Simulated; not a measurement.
# O4Bi, PBE: a self-consistent calculation at fixed positions

Program: an electronic-structure code (development build), plane waves with its own PAW datasets. The system is an isolated atom, molecule or cluster in a periodic box.

## Input

Lengths are in Å, energies in eV and positions fractional. Keys for the starting density, mixing and convergence are left out.

```yaml
crystal:
  lattice:
    - [10.113329, 0.0, 0.0]
    - [0.0, 12.761744, 0.0]
    - [0.0, 0.0, 12.499781]
  atoms:
    - { symbol: O, position: [0.528269706, 0.475372418, 0.344694625] }
    - { symbol: O, position: [0.436438006, 0.337619017, 0.512848059] }
    - { symbol: Bi, position: [0.57396744, 0.488840071, 0.524306679] }
    - { symbol: O, position: [0.511139753, 0.662380983, 0.490942672] }
    - { symbol: O, position: [0.42603256, 0.526135154, 0.655305375] }
kpoints:
  mp_grid: { grid: [1, 1, 1], shift: [0.0, 0.0, 0.0] }
magnetization:
  spin_polarized: false
scf:
  occupations: { method: fermi_dirac }
  lower_state_search: "off"
hamiltonian:
  pseudopotentials: { kind: paw }
  xc: pbe
total_charge: 1
basis:
  ecutwfc: 420
```

## Result

- Free energy: -14640.2044 eV per cell, -2928.0409 eV per atom (its zero depends on the PAW datasets)
- Energy extrapolated to zero smearing: -14639.8758 eV per cell
- Valence electrons: 38
- k-points at the start of the run: 1
- Spin: not polarised

Electrons near each atom are the smooth valence density's integral over a sphere (radii in Å: O 0.95, Bi 1.40). The spheres may overlap, only waves up to 11 Å⁻¹ are summed, and the values aren't ionic charges.

| Atom | Electrons |
|---|---|
| O 1 | 5.12 |
| O 2 | 5.10 |
| Bi 3 | 12.49 |
| O 4 | 5.11 |
| O 5 | 5.14 |

Long-wave Fourier components of the smooth valence density, as its integral over the cell times exp(-iG·r), in electrons:

| h k l | d, Å | Re | Im |
|---|---|---|---|
| 0 1 0 | 12.762 | -31.2 | -0.87 |
| 0 0 1 | 12.500 | -31.6 | 2.15 |
| 1 0 0 | 10.113 | -33.9 | 2.36 |
| 0 1 1 | 8.930 | 24.5 | -1.16 |
| 0 1 -1 | 8.930 | 25.9 | 2.85 |
| 1 1 0 | 7.926 | 26.4 | -2.66 |
| 1 -1 0 | 7.926 | 29.0 | -3.55 |
| 1 0 1 | 7.862 | 30.5 | -4.25 |
| 1 0 -1 | 7.862 | 25.9 | -1.45 |
| 1 1 1 | 6.694 | -22.3 | 4.59 |
| 1 1 -1 | 6.694 | -19.3 | 1.73 |
| 1 -1 1 | 6.694 | -26.6 | 5.13 |
| 1 -1 -1 | 6.694 | -20.9 | 2.80 |
| 0 2 0 | 6.381 | 17.5 | 1.56 |

This state isn't known to be the ground state.
